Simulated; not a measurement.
# NClSr2, r2SCAN: a self-consistent calculation at fixed positions

Program: an electronic-structure code (development build), plane waves with its own PAW datasets. The cell is strained, with displaced atoms. It was generated, and needn't be a real material.

## Input

Lengths are in Å, energies in eV and positions fractional. Keys for the starting density, mixing and convergence are left out.

```yaml
crystal:
  lattice:
    - [1.925559, 3.282618, -0.082912]
    - [-1.957869, 3.301271, -0.060394]
    - [-0.029568, -2.342843, 6.938416]
  atoms:
    - { symbol: "N", position: [0.511539, 0.488823, 0.499101] }
    - { symbol: Cl, position: [0.994725, 0.014435, 0.019731] }
    - { symbol: Sr, position: [0.243416, 0.206732, 0.685941] }
    - { symbol: Sr, position: [0.788667, 0.738753, 0.335266] }
kpoints:
  mp_grid: { grid: [6, 5, 3], shift: [0.5, 0.5, 0.5] }
magnetization:
  spin_polarized: false
scf:
  occupations: { method: fermi_dirac }
  lower_state_search: "off"
hamiltonian:
  pseudopotentials: { kind: paw }
  xc: r2scan
basis:
  ecutwfc: 500
```

## Result

- Free energy: -8584.9585 eV per cell, -2146.2396 eV per atom (its zero depends on the PAW datasets)
- Energy extrapolated to zero smearing: -8584.9585 eV per cell
- Valence electrons: 32
- k-points at the start of the run: 45
- Spin: not polarised

Electrons near each atom are the smooth valence density's integral over a sphere (radii in Å: N 1.02, Cl 1.28, Sr 1.40). The spheres may overlap, only waves up to 11 Å⁻¹ are summed, and the values aren't ionic charges.

| Atom | Electrons |
|---|---|
| N 1 | 4.82 |
| Cl 2 | 6.26 |
| Sr 3 | 8.16 |
| Sr 4 | 8.22 |

Long-wave Fourier components of the smooth valence density, as its integral over the cell times exp(-iG·r), in electrons:

| h k l | d, Å | Re | Im |
|---|---|---|---|
| 0 0 1 | 6.885 | -6.30 | -0.33 |
| 0 0 2 | 3.443 | 1.81 | -0.14 |
| 0 1 0 | 3.309 | 1.07 | -0.45 |
| 1 1 -1 | 3.271 | 2.30 | 0.60 |
| 1 0 0 | 3.271 | 1.47 | 0.29 |
| 0 1 -1 | 3.205 | -1.42 | -1.84 |
| 1 0 -1 | 3.199 | -1.86 | 0.64 |
| 1 1 0 | 3.096 | -1.99 | -0.88 |
| 1 1 -2 | 2.831 | 13.2 | 1.92 |
| 0 1 1 | 2.801 | 13.8 | 0.30 |
| 1 0 1 | 2.758 | 13.3 | -1.67 |
| 1 0 -2 | 2.634 | 5.26 | 1.22 |
| 0 1 -2 | 2.621 | 5.24 | 1.97 |
| 1 1 1 | 2.521 | 4.43 | -0.46 |

This state isn't known to be the ground state.
